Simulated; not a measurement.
# PtTi, HSE06: a self-consistent calculation at fixed positions

Program: an electronic-structure code (development build), plane waves with its own PAW datasets. The cell is a known structure type with other elements put in, at an estimated volume. It was generated, and needn't be a real material.

## Input

Lengths are in Å, energies in eV and positions fractional. Keys for the starting density, mixing and convergence are left out.

```yaml
crystal:
  lattice:
    - [2.833479, 0.0, 0.0]
    - [0.0, 2.833479, 0.0]
    - [0.0, 0.0, 3.472595]
  atoms:
    - { symbol: Pt, position: [0.0, 0.0, 0.0] }
    - { symbol: Ti, position: [0.5, 0.5, 0.5], spin: 0.7 }
  symmetry: { detect: false, time_reversal: true }
kpoints:
  mp_grid: { grid: [4, 4, 3], shift: [0, 0, 0] }
magnetization:
  spin_polarized: true
scf:
  occupations: { method: cold, width: 0.1644 }
hamiltonian:
  pseudopotentials: { kind: paw }
  xc: hse06
basis:
  ecutwfc: 420
```

## Result

The hybrid ran on the mesh above. Its free energy and density were then corrected to a 6×6×5 mesh, by adding the change that a PBE run showed between the two meshes.

- Free energy: -15025.8662 eV per cell, -7512.9331 eV per atom (its zero depends on the PAW datasets)
- Valence electrons: 30
- k-points at the start of the run: 26
- Spin: collinear
- Total spin moment of the cell: about 0.2 μB

Electrons near each atom are the smooth valence density's integral over a sphere (radii in Å: Pt 1.40, Ti 1.40). The spheres may overlap, only waves up to 11 Å⁻¹ are summed, and the values aren't ionic charges. The spin moments are the program's own, from other spheres that don't overlap.

| Atom | Electrons | Spin moment, μB |
|---|---|---|
| Pt 1 | 17.41 | 0.07 |
| Ti 2 | 11.33 | 0.23 |

Long-wave Fourier components of the smooth valence density, as the integral over the cell of the density times exp(-iG·r), in electrons:

| h k l | d, Å | Re | Im |
|---|---|---|---|
| 0 0 1 | 3.473 | 4.10 | 0.00 |
| 0 1 0 | 2.833 | 3.39 | 0.00 |
| 1 0 0 | 2.833 | 3.38 | 0.00 |
| 0 1 1 | 2.195 | 12.7 | 0.00 |
| 0 1 -1 | 2.195 | 12.7 | 0.00 |
| 1 0 1 | 2.195 | 12.7 | 0.00 |
| 1 0 -1 | 2.195 | 12.7 | 0.00 |
| 1 1 0 | 2.004 | 11.1 | 0.00 |
| 1 -1 0 | 2.004 | 11.1 | 0.00 |
| 0 0 2 | 1.736 | 8.64 | 0.00 |
| 1 1 1 | 1.735 | 0.86 | 0.00 |
| 1 1 -1 | 1.735 | 0.86 | 0.00 |
| 1 -1 1 | 1.735 | 0.86 | 0.00 |
| 1 -1 -1 | 1.735 | 0.86 | 0.00 |

This state isn't known to be the ground state. The atoms' spin moments are those before the correction to the finer mesh.
